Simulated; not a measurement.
# MoNiSr2O6, r2SCAN +U: a self-consistent calculation at fixed positions

Program: an electronic-structure code (development build), plane waves with its own PAW datasets. The cell is a known structure type with other elements put in, at an estimated volume. It was generated, and needn't be a real material.

## Input

Lengths are in Å, energies in eV and positions fractional. Keys for the starting density, mixing and convergence are left out.

```yaml
crystal:
  lattice:
    - [0.0, 3.997916, 3.997916]
    - [3.997916, 0.0, 3.997916]
    - [3.997916, 3.997916, 0.0]
  atoms:
    - { symbol: Mo, position: [0.0, 0.0, 0.0], spin: 2.0 }
    - { symbol: Ni, position: [0.5, 0.5, 0.5], spin: -2.0 }
    - { symbol: Sr, position: [0.25, 0.25, 0.25] }
    - { symbol: Sr, position: [0.75, 0.75, 0.75] }
    - { symbol: O, position: [0.75, 0.25, 0.25] }
    - { symbol: O, position: [0.25, 0.75, 0.25] }
    - { symbol: O, position: [0.25, 0.75, 0.75] }
    - { symbol: O, position: [0.75, 0.25, 0.75] }
    - { symbol: O, position: [0.25, 0.25, 0.75] }
    - { symbol: O, position: [0.75, 0.75, 0.25] }
kpoints:
  mp_grid: { grid: [4, 4, 4], shift: [0.0, 0.0, 0.0] }
magnetization:
  spin_polarized: true
scf:
  occupations: { method: fermi_dirac }
hamiltonian:
  pseudopotentials: { kind: paw }
  xc: r2scan
  hubbard:
    projectors: atomic
    sites:
      - { species: Mo, l: d, u_eff: 1.21 }
      - { species: Ni, l: d, u_eff: 4.07 }
    double_counting: amf
basis:
  ecutwfc: 500
```

## Result

- Free energy: -21344.9845 eV per cell, -2134.4984 eV per atom (its zero depends on the PAW datasets)
- Energy extrapolated to zero smearing: -21344.9839 eV per cell
- Valence electrons: 88
- k-points at the start of the run: 8
- Spin: collinear
- Total spin moment of the cell: about -2.0 μB

Electrons near each atom are the smooth valence density's integral over a sphere (radii in Å: Mo 1.40, Ni 1.38, Sr 1.40, O 0.95). The spheres may overlap, only waves up to 11 Å⁻¹ are summed, and the values aren't ionic charges. The spin moments are the program's own, from other spheres that don't overlap.

| Atom | Electrons | Spin moment, μB |
|---|---|---|
| Mo 1 | 13.01 | -0.05 |
| Ni 2 | 17.90 | -1.72 |
| Sr 3 | 7.98 | 0.00 |
| Sr 4 | 7.98 | 0.00 |
| O 5 | 5.72 | -0.03 |
| O 6 | 5.72 | -0.03 |
| O 7 | 5.72 | -0.03 |
| O 8 | 5.72 | -0.03 |
| O 9 | 5.72 | -0.03 |
| O 10 | 5.72 | -0.03 |

Long-wave Fourier components of the smooth valence density, as its integral over the cell times exp(-iG·r), in electrons:

| h k l | d, Å | Re | Im |
|---|---|---|---|
| 0 0 1 | 4.616 | -5.29 | 0.00 |
| 0 1 0 | 4.616 | -5.29 | 0.00 |
| 1 0 0 | 4.616 | -5.29 | 0.00 |
| 1 1 1 | 4.616 | -5.29 | 0.00 |
| 0 1 1 | 3.998 | 22.5 | 0.00 |
| 1 0 1 | 3.998 | 22.5 | 0.00 |
| 1 1 0 | 3.998 | 22.5 | 0.00 |
| 0 1 -1 | 2.827 | 19.9 | 0.00 |
| 1 0 -1 | 2.827 | 19.9 | 0.00 |
| 1 1 2 | 2.827 | 19.9 | 0.00 |
| 1 2 1 | 2.827 | 19.9 | 0.00 |
| 1 -1 0 | 2.827 | 19.9 | 0.00 |
| 2 1 1 | 2.827 | 19.9 | 0.00 |
| 0 1 2 | 2.411 | -6.20 | 0.00 |

This state isn't known to be the ground state.
